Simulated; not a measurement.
# Zn8Ca4Sb8, a composed functional: a self-consistent calculation at fixed positions

Program: an electronic-structure code (development build), plane waves with its own PAW datasets. The cell is a crystal's, with a point defect. It was generated, and needn't be a real material.

## Input

Lengths are in Å, energies in eV and positions fractional. Keys for the starting density, mixing and convergence are left out.

```yaml
crystal:
  lattice:
    - [4.390281, -0.071564, -7.357106]
    - [-4.483631, 7.754785, 0.018208]
    - [4.548555, 0.055152, 7.451278]
  atoms:
    - { symbol: Zn, position: [0.352788, 0.345847, 0.965791] }
    - { symbol: Zn, position: [0.33061, 0.80768, 0.979429] }
    - { symbol: Zn, position: [0.826382, 0.322785, 0.494308] }
    - { symbol: Zn, position: [0.86378, 0.837275, 0.470496] }
    - { symbol: Zn, position: [0.128745, 0.162594, 0.505238] }
    - { symbol: Zn, position: [0.179341, 0.692972, 0.530829] }
    - { symbol: Zn, position: [0.654987, 0.174182, 0.02445] }
    - { symbol: Zn, position: [0.62623, 0.642547, 0.000357] }
    - { symbol: Ca, position: [0.024927, 0.988105, 0.006307] }
    - { symbol: Ca, position: [0.977649, 0.459095, 0.958236] }
    - { symbol: Ca, position: [0.478686, 0.023732, 0.486545] }
    - { symbol: Sb, position: [0.53435, 0.485893, 0.488896] }
    - { symbol: Sb, position: [0.04141, 0.376101, 0.309334] }
    - { symbol: Sb, position: [0.996854, 0.804821, 0.260895] }
    - { symbol: Sb, position: [0.554576, 0.345647, 0.812033] }
    - { symbol: Sb, position: [0.53148, 0.864243, 0.808787] }
    - { symbol: Sb, position: [0.44821, 0.161365, 0.214452] }
    - { symbol: Sb, position: [0.462492, 0.674292, 0.218263] }
    - { symbol: Sb, position: [0.989768, 0.184671, 0.705608] }
    - { symbol: Ca, position: [0.945911, 0.653193, 0.724772] }
kpoints:
  mp_grid: { grid: [3, 3, 3], shift: [0.5, 0.5, 0.5] }
magnetization:
  spin_polarized: false
scf:
  occupations: { method: fermi_dirac, width: 0.1262 }
  lower_state_search: "off"
hamiltonian:
  pseudopotentials: { kind: paw }
  xc:
    exchange: { pbe: { weight: 1.0, kappa: 0.755, mu: 0.2163 } }
    correlation: pbe
basis:
  ecutwfc: 420
```

## Result

- Free energy: -85643.8191 eV per cell, -4282.1910 eV per atom (its zero depends on the PAW datasets)
- Energy extrapolated to zero smearing: -85643.6456 eV per cell
- Valence electrons: 256
- k-points at the start of the run: 14
- Spin: not polarised

Electrons near each atom are the smooth valence density's integral over a sphere (radii in Å: Zn 1.40, Ca 1.40, Sb 1.40). The spheres may overlap, only waves up to 11 Å⁻¹ are summed, and the values aren't ionic charges.

| Atom | Electrons |
|---|---|
| Zn 1 | 11.25 |
| Zn 2 | 11.25 |
| Zn 3 | 11.29 |
| Zn 4 | 11.21 |
| Zn 5 | 11.14 |
| Zn 6 | 11.30 |
| Zn 7 | 11.26 |
| Zn 8 | 11.30 |
| Ca 9 | 8.44 |
| Ca 10 | 8.52 |
| Ca 11 | 8.43 |
| Sb 12 | 13.04 |
| Sb 13 | 13.15 |
| Sb 14 | 13.28 |
| Sb 15 | 13.31 |
| Sb 16 | 13.22 |
| Sb 17 | 13.27 |
| Sb 18 | 13.19 |
| Sb 19 | 13.37 |
| Ca 20 | 8.71 |

Long-wave Fourier components of the smooth valence density, as its integral over the cell times exp(-iG·r), in electrons:

| h k l | d, Å | Re | Im |
|---|---|---|---|
| 0 1 0 | 7.746 | -8.55 | -6.03 |
| 1 0 -1 | 7.402 | -25.4 | -0.55 |
| 0 0 1 | 6.928 | -0.40 | -3.38 |
| 0 1 -1 | 6.897 | -7.65 | 5.67 |
| 1 -1 0 | 6.841 | 1.08 | -4.77 |
| 1 0 0 | 6.777 | -9.32 | 0.51 |
| 1 -1 -1 | 5.398 | 1.75 | 2.73 |
| 1 1 -1 | 5.306 | -13.2 | -2.09 |
| 1 -1 1 | 4.469 | -8.71 | -2.63 |
| 0 1 1 | 4.304 | 9.09 | 4.11 |
| 1 -2 0 | 4.292 | -2.38 | -3.61 |
| 0 2 -1 | 4.282 | 5.80 | 0.47 |
| 1 1 0 | 4.244 | 10.5 | -7.47 |
| 1 0 -2 | 4.211 | -1.78 | 7.54 |

This state isn't known to be the ground state.
